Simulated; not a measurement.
# Na4I2Cl2, Hartree-Fock: a self-consistent calculation at fixed positions

Program: an electronic-structure code (development build), plane waves with its own PAW datasets. The cell is a known structure type with other elements put in, then strained and with its atoms displaced. It was generated, and needn't be a real material.

## Input

Lengths are in Å, energies in eV and positions fractional. Keys for the starting density, mixing and convergence are left out.

```yaml
crystal:
  lattice:
    - [6.964825, -0.032788, 0.030621]
    - [-0.020108, 4.460258, -0.046253]
    - [0.0317, -0.077982, 7.341057]
  atoms:
    - { symbol: Na, position: [0.54939, 0.986718, 0.791142] }
    - { symbol: Na, position: [0.977105, 0.484647, 0.745991] }
    - { symbol: Na, position: [0.533991, 0.975337, 0.226231] }
    - { symbol: Na, position: [0.022291, 0.561817, 0.236393] }
    - { symbol: I, position: [0.193594, 0.001698, 0.514031] }
    - { symbol: I, position: [0.374748, 0.492017, 0.986129] }
    - { symbol: Cl, position: [0.679403, 0.529339, 0.481628] }
    - { symbol: Cl, position: [0.862279, 0.006175, 0.991332] }
kpoints:
  mp_grid: { grid: [2, 2, 1], shift: [0, 0, 0] }
magnetization:
  spin_polarized: false
scf:
  occupations: { method: cold, width: 0.0301 }
hamiltonian:
  pseudopotentials: { kind: paw }
  xc: hf
basis:
  ecutwfc: 420
```

## Result

The hybrid ran on the mesh above. Its free energy and density were then corrected to a 3×4×3 mesh, by adding the change that a PBE run showed between the two meshes.

- Free energy: -22952.8475 eV per cell, -2869.1059 eV per atom (its zero depends on the PAW datasets)
- Valence electrons: 84
- k-points at the start of the run: 4
- Spin: not polarised

Electrons near each atom are the smooth valence density's integral over a sphere (radii in Å: Na 1.40, I 1.40, Cl 1.28). The spheres may overlap, only waves up to 11 Å⁻¹ are summed, and the values aren't ionic charges.

| Atom | Electrons |
|---|---|
| Na 1 | 8.27 |
| Na 2 | 8.17 |
| Na 3 | 8.20 |
| Na 4 | 8.17 |
| I 5 | 15.17 |
| I 6 | 15.21 |
| Cl 7 | 6.25 |
| Cl 8 | 6.28 |

Long-wave Fourier components of the smooth valence density, as its integral over the cell times exp(-iG·r), in electrons:

| h k l | d, Å | Re | Im |
|---|---|---|---|
| 0 0 1 | 7.340 | 3.75 | 2.16 |
| 1 0 0 | 6.964 | -3.73 | -10.5 |
| 1 0 1 | 5.074 | -11.6 | 3.58 |
| 1 0 -1 | 5.030 | -10.7 | 2.69 |
| 0 1 0 | 4.459 | 0.59 | 3.91 |
| 0 1 -1 | 3.847 | -16.5 | -1.15 |
| 0 1 1 | 3.776 | -8.15 | -0.76 |
| 1 -1 0 | 3.771 | -8.60 | -0.02 |
| 1 1 0 | 3.740 | -10.9 | 0.49 |
| 0 0 2 | 3.670 | 5.22 | 1.39 |
| 2 0 0 | 3.482 | 13.5 | -2.04 |
| 1 -1 1 | 3.385 | -0.40 | 26.4 |
| 1 1 -1 | 3.350 | -1.29 | 25.8 |
| 1 -1 -1 | 3.324 | 3.13 | 24.2 |

This state isn't known to be the ground state.
